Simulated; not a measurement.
# PPt3, a composed functional: a self-consistent calculation at fixed positions

Program: an electronic-structure code (development build), plane waves with its own PAW datasets. The cell is a known structure type with other elements put in, then strained and with its atoms displaced. It was generated, and needn't be a real material.

## Input

Lengths are in Å, energies in eV and positions fractional. Keys for the starting density, mixing and convergence are left out.

```yaml
crystal:
  lattice:
    - [3.9835, -0.120644, 0.031217]
    - [-0.120644, 4.006017, 0.032319]
    - [0.031217, 0.032319, 3.946043]
  atoms:
    - { symbol: P, position: [0.003891, 0.98724, 0.004441] }
    - { symbol: Pt, position: [0.015372, 0.49803, 0.501057] }
    - { symbol: Pt, position: [0.506627, 0.997073, 0.514145] }
    - { symbol: Pt, position: [0.502372, 0.484801, 0.987317] }
kpoints:
  mp_grid: { grid: [3, 3, 3], shift: [0, 0, 0] }
magnetization:
  spin_polarized: false
scf:
  occupations: { method: fermi_dirac }
hamiltonian:
  pseudopotentials: { kind: paw }
  xc: { exchange: pbesol, correlation: pbesol, exx: { coeff: 0.262 } }
basis:
  ecutwfc: 420
```

## Result

The hybrid ran on the mesh above. Its free energy and density were then corrected to a 5×5×5 mesh, by adding the change that a PBEsol run showed between the two meshes.

- Free energy: -38015.5962 eV per cell, -9503.8990 eV per atom (its zero depends on the PAW datasets)
- Valence electrons: 59
- k-points at the start of the run: 14
- Spin: not polarised

Electrons near each atom are the smooth valence density's integral over a sphere (radii in Å: P 1.39, Pt 1.40). The spheres may overlap, only waves up to 11 Å⁻¹ are summed, and the values aren't ionic charges.

| Atom | Electrons |
|---|---|
| P 1 | 4.22 |
| Pt 2 | 17.02 |
| Pt 3 | 17.02 |
| Pt 4 | 17.01 |

Long-wave Fourier components of the smooth valence density, as its integral over the cell times exp(-iG·r), in electrons:

| h k l | d, Å | Re | Im |
|---|---|---|---|
| 0 1 0 | 4.000 | -10.7 | -0.98 |
| 1 0 0 | 3.978 | -10.8 | -0.60 |
| 0 0 1 | 3.945 | -10.7 | 2.26 |
| 1 -1 0 | 2.910 | -9.05 | 0.46 |
| 0 1 1 | 2.833 | -8.69 | -0.94 |
| 1 0 1 | 2.825 | -8.87 | -1.02 |
| 0 1 -1 | 2.785 | -8.71 | -0.91 |
| 1 0 -1 | 2.778 | -8.67 | 2.35 |
| 1 1 0 | 2.739 | -8.63 | 1.95 |
| 1 -1 -1 | 2.342 | 25.0 | -2.19 |
| 1 -1 1 | 2.341 | 25.0 | -2.49 |
| 1 1 1 | 2.275 | 23.9 | -0.32 |
| 1 1 -1 | 2.226 | 23.3 | -0.04 |
| 0 2 0 | 2.000 | 19.3 | 1.64 |

This state isn't known to be the ground state.
